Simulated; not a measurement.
# Se8Si2Cd2Ag4K6Ga2F12, PBE: a self-consistent calculation at fixed positions

Program: an electronic-structure code (development build), plane waves with its own PAW datasets. The cell is a stack of two films. It was generated, and needn't be a real material.

## Input

Lengths are in Å, energies in eV and positions fractional. Keys for the starting density, mixing and convergence are left out.

```yaml
crystal:
  lattice:
    - [6.567017, 0.091911, -0.089795]
    - [2.658563, -5.254079, 0.035102]
    - [-0.287599, -0.287909, 21.052778]
  atoms:
    - { symbol: Se, position: [0.926628, 0.276886, 0.027972] }
    - { symbol: Se, position: [0.376021, 0.067392, 0.287512] }
    - { symbol: Se, position: [0.561226, 0.020003, 0.072568] }
    - { symbol: Se, position: [0.975826, 0.79351, 0.328551] }
    - { symbol: Se, position: [0.163861, 0.655962, 0.14974] }
    - { symbol: Se, position: [0.537813, 0.499188, 0.414913] }
    - { symbol: Se, position: [0.810389, 0.298898, 0.21329] }
    - { symbol: Se, position: [0.198287, 0.162603, 0.470905] }
    - { symbol: Si, position: [0.247227, 0.393691, 0.047582] }
    - { symbol: Si, position: [0.646893, 0.19201, 0.312495] }
    - { symbol: Cd, position: [0.464002, 0.788708, 0.174889] }
    - { symbol: Cd, position: [0.869831, 0.57185, 0.44557] }
    - { symbol: Ag, position: [0.834645, 0.062354, 0.107986] }
    - { symbol: Ag, position: [0.325255, 0.876661, 0.379925] }
    - { symbol: Ag, position: [0.107894, 0.446905, 0.251625] }
    - { symbol: Ag, position: [0.469178, 0.259131, 0.516021] }
    - { symbol: K, position: [0.872499, 0.459942, 0.723564] }
    - { symbol: K, position: [0.21732, 0.769838, 0.932902] }
    - { symbol: K, position: [0.262687, 0.779934, 0.60985] }
    - { symbol: K, position: [0.570391, 0.117524, 0.833393] }
    - { symbol: K, position: [0.586998, 0.126915, 0.672298] }
    - { symbol: K, position: [0.918367, 0.47495, 0.896664] }
    - { symbol: Ga, position: [0.909305, 0.438133, 0.557143] }
    - { symbol: Ga, position: [0.171756, 0.798299, 0.768675] }
    - { symbol: F, position: [0.958514, 0.910122, 0.731452] }
    - { symbol: F, position: [0.254812, 0.256461, 0.953633] }
    - { symbol: F, position: [0.357627, 0.505963, 0.730254] }
    - { symbol: F, position: [0.681438, 0.821307, 0.95291] }
    - { symbol: F, position: [0.129853, 0.358241, 0.598541] }
    - { symbol: F, position: [0.528955, 0.628971, 0.824114] }
    - { symbol: F, position: [0.755573, 0.72789, 0.602393] }
    - { symbol: F, position: [0.07246, 0.068812, 0.832866] }
    - { symbol: F, position: [0.718912, 0.297208, 0.610711] }
    - { symbol: F, position: [0.137072, 0.624131, 0.814704] }
    - { symbol: F, position: [0.361265, 0.903819, 0.730312] }
    - { symbol: F, position: [0.708823, 0.25971, 0.959968] }
kpoints:
  mp_grid: { grid: [3, 4, 1], shift: [0.5, 0.5, 0.5] }
magnetization:
  spin_polarized: false
scf:
  occupations: { method: fermi_dirac }
  lower_state_search: "off"
hamiltonian:
  pseudopotentials: { kind: paw }
  xc: pbe
basis:
  ecutwfc: 420
```

## Result

- Free energy: -118391.5913 eV per cell, -3288.6553 eV per atom (its zero depends on the PAW datasets)
- Energy extrapolated to zero smearing: -118391.4250 eV per cell
- Valence electrons: 416
- k-points at the start of the run: 6
- Spin: not polarised

Electrons near each atom are the smooth valence density's integral over a sphere (radii in Å: Se 1.40, Si 1.40, Cd 1.40, Ag 1.40, K 1.40, Ga 1.40, F 0.96). The spheres may overlap, only waves up to 11 Å⁻¹ are summed, and the values aren't ionic charges.

| Atom | Electrons |
|---|---|
| Se 1 | 15.06 |
| Se 2 | 15.46 |
| Se 3 | 15.56 |
| Se 4 | 15.08 |
| Se 5 | 15.11 |
| Se 6 | 15.37 |
| Se 7 | 14.99 |
| Se 8 | 15.34 |
| Si 9 | 3.14 |
| Si 10 | 3.22 |
| Cd 11 | 18.68 |
| Cd 12 | 18.91 |
| Ag 13 | 18.69 |
| Ag 14 | 18.55 |
| Ag 15 | 18.36 |
| Ag 16 | 18.10 |
| K 17 | 7.79 |
| K 18 | 7.81 |
| K 19 | 7.79 |
| K 20 | 7.78 |
| K 21 | 8.07 |
| K 22 | 7.99 |
| Ga 23 | 13.92 |
| Ga 24 | 17.00 |
| F 25 | 7.06 |
| F 26 | 6.67 |
| F 27 | 6.77 |
| F 28 | 6.63 |
| F 29 | 6.92 |
| F 30 | 6.67 |
| F 31 | 6.73 |
| F 32 | 6.72 |
| F 33 | 6.72 |
| F 34 | 7.02 |
| F 35 | 6.75 |
| F 36 | 6.62 |

Long-wave Fourier components of the smooth valence density, as its integral over the cell times exp(-iG·r), in electrons:

| h k l | d, Å | Re | Im |
|---|---|---|---|
| 0 0 1 | 21.041 | -16.0 | -35.0 |
| 0 0 2 | 10.521 | -5.86 | -4.58 |
| 0 0 3 | 7.014 | -25.6 | -20.9 |
| 1 0 0 | 5.898 | 12.2 | -14.8 |
| 1 0 -1 | 5.734 | 12.9 | 15.7 |
| 1 0 1 | 5.626 | 9.36 | 20.3 |
| 0 1 0 | 5.289 | -4.92 | -7.76 |
| 0 0 4 | 5.260 | 10.1 | 5.79 |
| 1 1 0 | 5.247 | -6.70 | -17.4 |
| 1 0 -2 | 5.227 | -38.1 | 35.3 |
| 0 1 1 | 5.163 | 33.3 | -6.71 |
| 1 1 -1 | 5.098 | 35.5 | -1.87 |
| 0 1 -1 | 5.098 | 36.6 | 12.3 |
| 1 1 1 | 5.084 | 16.8 | 35.2 |

This state isn't known to be the ground state.
